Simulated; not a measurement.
# As2Rh2La2, PBE +U: a self-consistent calculation at fixed positions

Program: an electronic-structure code (development build), plane waves with its own PAW datasets. The cell is strained, with displaced atoms. It was generated, and needn't be a real material.

## Input

Lengths are in Å, energies in eV and positions fractional. Keys for the starting density, mixing and convergence are left out.

```yaml
crystal:
  lattice:
    - [-0.055483, 4.189879, 0.008408]
    - [4.242929, -0.055483, -0.023236]
    - [2.135206, 2.052188, -7.497531]
  atoms:
    - { symbol: As, position: [0.035512, 0.972454, 0.980916] }
    - { symbol: As, position: [0.745633, 0.24052, 0.505512] }
    - { symbol: Rh, position: [0.170218, 0.196461, 0.665993] }
    - { symbol: Rh, position: [0.919224, 0.447317, 0.131037] }
    - { symbol: La, position: [0.581346, 0.56454, 0.868724] }
    - { symbol: La, position: [0.404007, 0.780133, 0.304979] }
kpoints:
  mp_grid: { grid: [5, 5, 3], shift: [0.5, 0.5, 0.0] }
magnetization:
  spin_polarized: false
scf:
  occupations: { method: gaussian, width: 0.0127 }
  lower_state_search: "off"
hamiltonian:
  pseudopotentials: { kind: paw }
  xc: pbe
  hubbard:
    projectors: all-electron-ortho-atomic
    sites: [{ species: La, l: d, u_eff: 1.66 }]
basis:
  ecutwfc: 420
```

## Result

- Free energy: -35020.9830 eV per cell, -5836.8305 eV per atom (its zero depends on the PAW datasets)
- Energy extrapolated to zero smearing: -35020.9828 eV per cell
- Valence electrons: 86
- k-points at the start of the run: 38
- Spin: not polarised

Electrons near each atom are the smooth valence density's integral over a sphere (radii in Å: As 1.40, Rh 1.40, La 1.40). The spheres may overlap, only waves up to 11 Å⁻¹ are summed, and the values aren't ionic charges.

| Atom | Electrons |
|---|---|
| As 1 | 14.71 |
| As 2 | 14.27 |
| Rh 3 | 16.45 |
| Rh 4 | 16.64 |
| La 5 | 8.29 |
| La 6 | 8.22 |

Eigenvalues of the Hubbard occupation matrices (for one spin):

- La 5 5d: 0.16 0.18 0.21 0.24 0.27
- La 6 5d: 0.14 0.17 0.20 0.23 0.26

Long-wave Fourier components of the smooth valence density, as its integral over the cell times exp(-iG·r), in electrons:

| h k l | d, Å | Re | Im |
|---|---|---|---|
| 0 0 1 | 7.490 | 5.77 | 2.37 |
| 0 1 1 | 4.093 | 7.74 | 26.0 |
| 0 1 0 | 4.069 | -0.17 | -18.1 |
| 1 0 0 | 4.038 | 18.8 | 3.70 |
| 1 0 1 | 4.030 | 23.7 | -1.96 |
| 0 0 2 | 3.745 | 10.8 | -12.6 |
| 0 1 2 | 3.250 | -9.48 | -0.46 |
| 0 1 -1 | 3.215 | -12.2 | 6.31 |
| 1 0 -1 | 3.215 | 4.43 | -0.95 |
| 1 0 2 | 3.203 | 6.91 | -3.91 |
| 1 -1 0 | 3.020 | 0.39 | -1.36 |
| 1 1 1 | 2.942 | -0.28 | -2.76 |
| 1 -1 -1 | 2.812 | 9.55 | -28.9 |
| 1 -1 1 | 2.791 | 10.0 | 14.4 |

This state isn't known to be the ground state.
